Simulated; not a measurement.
# Th2Si2O8, PBE with spin-orbit coupling: a self-consistent calculation at fixed positions

Program: an electronic-structure code (development build), plane waves with its own PAW datasets. The cell is strained, with displaced atoms. It was generated, and needn't be a real material.

## Input

Lengths are in Å, energies in eV and positions fractional. Keys for the starting density, mixing and convergence are left out.

```yaml
crystal:
  lattice:
    - [-3.574021, 3.58379, 3.173992]
    - [3.575256, -3.582478, 3.173905]
    - [3.582511, 3.590968, -3.172511]
  atoms:
    - { symbol: Th, position: [0.877738, 0.119059, 0.751691] }
    - { symbol: Th, position: [0.124345, 0.873487, 0.250143] }
    - { symbol: Si, position: [0.373145, 0.635528, 0.753204] }
    - { symbol: Si, position: [0.626185, 0.379195, 0.25077] }
    - { symbol: O, position: [0.27489, 0.203407, 0.062462] }
    - { symbol: O, position: [0.210019, 0.642388, 0.930706] }
    - { symbol: O, position: [0.640165, 0.218238, 0.435323] }
    - { symbol: O, position: [0.216877, 0.289347, 0.580267] }
    - { symbol: O, position: [0.713482, 0.785546, 0.928214] }
    - { symbol: O, position: [0.790898, 0.720672, 0.428651] }
    - { symbol: O, position: [0.367772, 0.79061, 0.582882] }
    - { symbol: O, position: [0.789322, 0.359239, 0.070429] }
kpoints:
  mp_grid: { grid: [4, 4, 4], shift: [0.5, 0.0, 0.0] }
magnetization:
  noncollinear: true
  spin_orbit: true
scf:
  occupations: { method: fermi_dirac, width: 0.0148 }
hamiltonian:
  pseudopotentials: { kind: paw_fr }
  xc: pbe
basis:
  ecutwfc: 420
```

## Result

- Free energy: -32445.1227 eV per cell, -2703.7602 eV per atom (its zero depends on the PAW datasets)
- Energy extrapolated to zero smearing: -32445.1227 eV per cell
- Valence electrons: 80
- k-points at the start of the run: 32
- Spin: spinor wavefunctions, with every site's spin moment under 0.01 μB

Electrons near each atom are the smooth valence density's integral over a sphere (radii in Å: Th 1.40, Si 1.40, O 0.95). The spheres may overlap, only waves up to 11 Å⁻¹ are summed, and the values aren't ionic charges.

| Atom | Electrons |
|---|---|
| Th 1 | 8.56 |
| Th 2 | 8.52 |
| Si 3 | 7.32 |
| Si 4 | 6.67 |
| O 5 | 5.83 |
| O 6 | 5.86 |
| O 7 | 5.82 |
| O 8 | 5.82 |
| O 9 | 5.84 |
| O 10 | 5.86 |
| O 11 | 5.90 |
| O 12 | 5.83 |

Long-wave Fourier components of the smooth valence density, as its integral over the cell times exp(-iG·r), in electrons:

| h k l | d, Å | Re | Im |
|---|---|---|---|
| 0 0 1 | 5.073 | 0.51 | 1.15 |
| 1 -1 0 | 5.061 | 0.35 | 0.00 |
| 1 0 0 | 4.755 | 3.23 | -0.02 |
| 0 1 -1 | 4.753 | -2.91 | -0.21 |
| 0 1 0 | 4.750 | 3.36 | 0.49 |
| 1 0 -1 | 4.748 | 3.04 | 0.05 |
| 1 -1 1 | 3.587 | -20.9 | 0.35 |
| 1 -1 -1 | 3.579 | 20.6 | -0.06 |
| 1 1 -1 | 3.174 | -0.02 | -0.63 |
| 1 0 1 | 2.865 | 6.97 | -1.10 |
| 0 1 -2 | 2.864 | 5.78 | -0.73 |
| 0 1 1 | 2.862 | -5.52 | 0.28 |
| 1 0 -2 | 2.861 | 6.24 | 0.23 |
| 2 -1 0 | 2.861 | 6.43 | -0.22 |

This state isn't known to be the ground state.
